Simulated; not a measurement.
# SiTmF6, PBE: a self-consistent calculation at fixed positions

Program: an electronic-structure code (development build), plane waves with its own PAW datasets. The cell is a known structure type with other elements put in, then strained and with its atoms displaced. It was generated, and needn't be a real material.

## Input

Lengths are in Å, energies in eV and positions fractional. Keys for the starting density, mixing and convergence are left out.

```yaml
crystal:
  lattice:
    - [4.698599, -0.003784, -0.007849]
    - [-0.655231, 4.666239, 0.031153]
    - [-0.658551, -0.720861, 4.545748]
  atoms:
    - { symbol: Si, position: [0.024166, 0.016485, 0.973227] }
    - { symbol: Tm, position: [0.466885, 0.504947, 0.49963] }
    - { symbol: F, position: [0.714338, 0.767901, 0.126278] }
    - { symbol: F, position: [0.058789, 0.73092, 0.729195] }
    - { symbol: F, position: [0.760188, 0.125622, 0.718226] }
    - { symbol: F, position: [0.251052, 0.26249, 0.863718] }
    - { symbol: F, position: [0.332508, 0.944813, 0.272632] }
    - { symbol: F, position: [0.909445, 0.257111, 0.238118] }
kpoints:
  mp_grid: { grid: [4, 4, 4], shift: [0.0, 0.0, 0.0] }
magnetization:
  spin_polarized: true
scf:
  occupations: { method: fermi_dirac }
hamiltonian:
  pseudopotentials: { kind: paw }
  xc: pbe
basis:
  ecutwfc: 420
```

## Result

- Free energy: -18405.8918 eV per cell, -2300.7365 eV per atom (its zero depends on the PAW datasets)
- Energy extrapolated to zero smearing: -18405.7833 eV per cell
- Valence electrons: 69
- k-points at the start of the run: 36
- Spin: collinear
- Total spin moment of the cell: about 1.1 μB

Electrons near each atom are the smooth valence density's integral over a sphere (radii in Å: Si 1.40, Tm 1.40, F 0.96). The spheres may overlap, only waves up to 11 Å⁻¹ are summed, and the values aren't ionic charges. The spin moments are the program's own, from other spheres that don't overlap.

| Atom | Electrons | Spin moment, μB |
|---|---|---|
| Si 1 | 6.20 | 0.00 |
| Tm 2 | 20.72 | 1.05 |
| F 3 | 6.69 | 0.00 |
| F 4 | 6.78 | 0.00 |
| F 5 | 6.77 | 0.00 |
| F 6 | 6.82 | 0.00 |
| F 7 | 6.70 | 0.00 |
| F 8 | 6.75 | 0.00 |

Long-wave Fourier components of the smooth valence density, as its integral over the cell times exp(-iG·r), in electrons:

| h k l | d, Å | Re | Im |
|---|---|---|---|
| 0 1 0 | 4.613 | -7.30 | -2.03 |
| 1 0 0 | 4.590 | -9.51 | -2.29 |
| 0 0 1 | 4.549 | -10.9 | 0.36 |
| 1 -1 0 | 3.552 | 14.9 | 6.65 |
| 1 0 -1 | 3.533 | 14.0 | -1.19 |
| 0 1 -1 | 3.514 | 13.8 | 1.38 |
| 0 1 1 | 3.020 | 18.3 | -3.25 |
| 1 1 0 | 3.019 | 12.9 | 1.19 |
| 1 0 1 | 2.995 | 18.2 | 7.94 |
| 1 -1 -1 | 2.815 | -8.62 | -3.18 |
| 1 1 -1 | 2.795 | -3.36 | -7.30 |
| 1 -1 1 | 2.785 | -3.38 | 0.03 |
| 0 2 0 | 2.306 | -0.90 | -1.57 |
| 1 1 1 | 2.306 | -36.2 | -0.57 |

This state isn't known to be the ground state. An open f shell has many self-consistent states, and a run often ends in a higher one.
